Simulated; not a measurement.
# BiCl2Sb2, r2SCAN: a self-consistent calculation at fixed positions

Program: an electronic-structure code (development build), plane waves with its own PAW datasets. The cell is a known structure type with other elements put in, then strained and with its atoms displaced. It was generated, and needn't be a real material.

## Input

Lengths are in Å, energies in eV and positions fractional. Keys for the starting density, mixing and convergence are left out.

```yaml
crystal:
  lattice:
    - [-2.191268, 3.764818, 4.677166]
    - [4.650578, 0.084475, 0.064431]
    - [2.326493, 3.714009, -4.572112]
  atoms:
    - { symbol: Bi, position: [0.972504, 0.9396, 0.01805] }
    - { symbol: Cl, position: [0.72771, 0.203119, 0.261627] }
    - { symbol: Cl, position: [0.31776, 0.812836, 0.769584] }
    - { symbol: Sb, position: [0.718819, 0.473881, 0.758855] }
    - { symbol: Sb, position: [0.332139, 0.494985, 0.309591] }
kpoints:
  mp_grid: { grid: [3, 4, 3], shift: [0.5, 0.5, 0.5] }
magnetization:
  spin_polarized: false
scf:
  occupations: { method: gaussian, width: 0.0279 }
  lower_state_search: "off"
hamiltonian:
  pseudopotentials: { kind: paw }
  xc: r2scan
basis:
  ecutwfc: 500
```

## Result

- Free energy: -27575.9602 eV per cell, -5515.1920 eV per atom (its zero depends on the PAW datasets)
- Energy extrapolated to zero smearing: -27575.9592 eV per cell
- Valence electrons: 59
- k-points at the start of the run: 18
- Spin: not polarised

Electrons near each atom are the smooth valence density's integral over a sphere (radii in Å: Bi 1.40, Cl 1.28, Sb 1.40). The spheres may overlap, only waves up to 11 Å⁻¹ are summed, and the values aren't ionic charges.

| Atom | Electrons |
|---|---|
| Bi 1 | 12.67 |
| Cl 2 | 6.11 |
| Cl 3 | 6.11 |
| Sb 4 | 12.87 |
| Sb 5 | 12.77 |

Long-wave Fourier components of the smooth valence density, as its integral over the cell times exp(-iG·r), in electrons:

| h k l | d, Å | Re | Im |
|---|---|---|---|
| 1 0 0 | 5.908 | 0.13 | 3.95 |
| 0 0 1 | 5.750 | 8.48 | -0.53 |
| 1 0 -1 | 4.654 | 23.2 | 4.84 |
| 0 1 0 | 4.204 | -8.84 | 1.55 |
| 1 -1 -1 | 4.113 | -12.1 | -0.02 |
| 0 1 1 | 4.011 | 5.55 | 3.35 |
| 1 -1 0 | 3.885 | 6.07 | -2.72 |
| 1 0 1 | 3.736 | 1.24 | 5.02 |
| 1 1 0 | 3.098 | 20.1 | 2.64 |
| 0 1 -1 | 2.995 | 15.1 | 4.54 |
| 1 -1 -2 | 2.982 | 15.2 | 1.00 |
| 2 -1 -1 | 2.970 | 22.5 | -1.98 |
| 2 0 0 | 2.954 | -10.7 | 8.39 |
| 2 0 -1 | 2.894 | 1.23 | 3.73 |

This state isn't known to be the ground state.
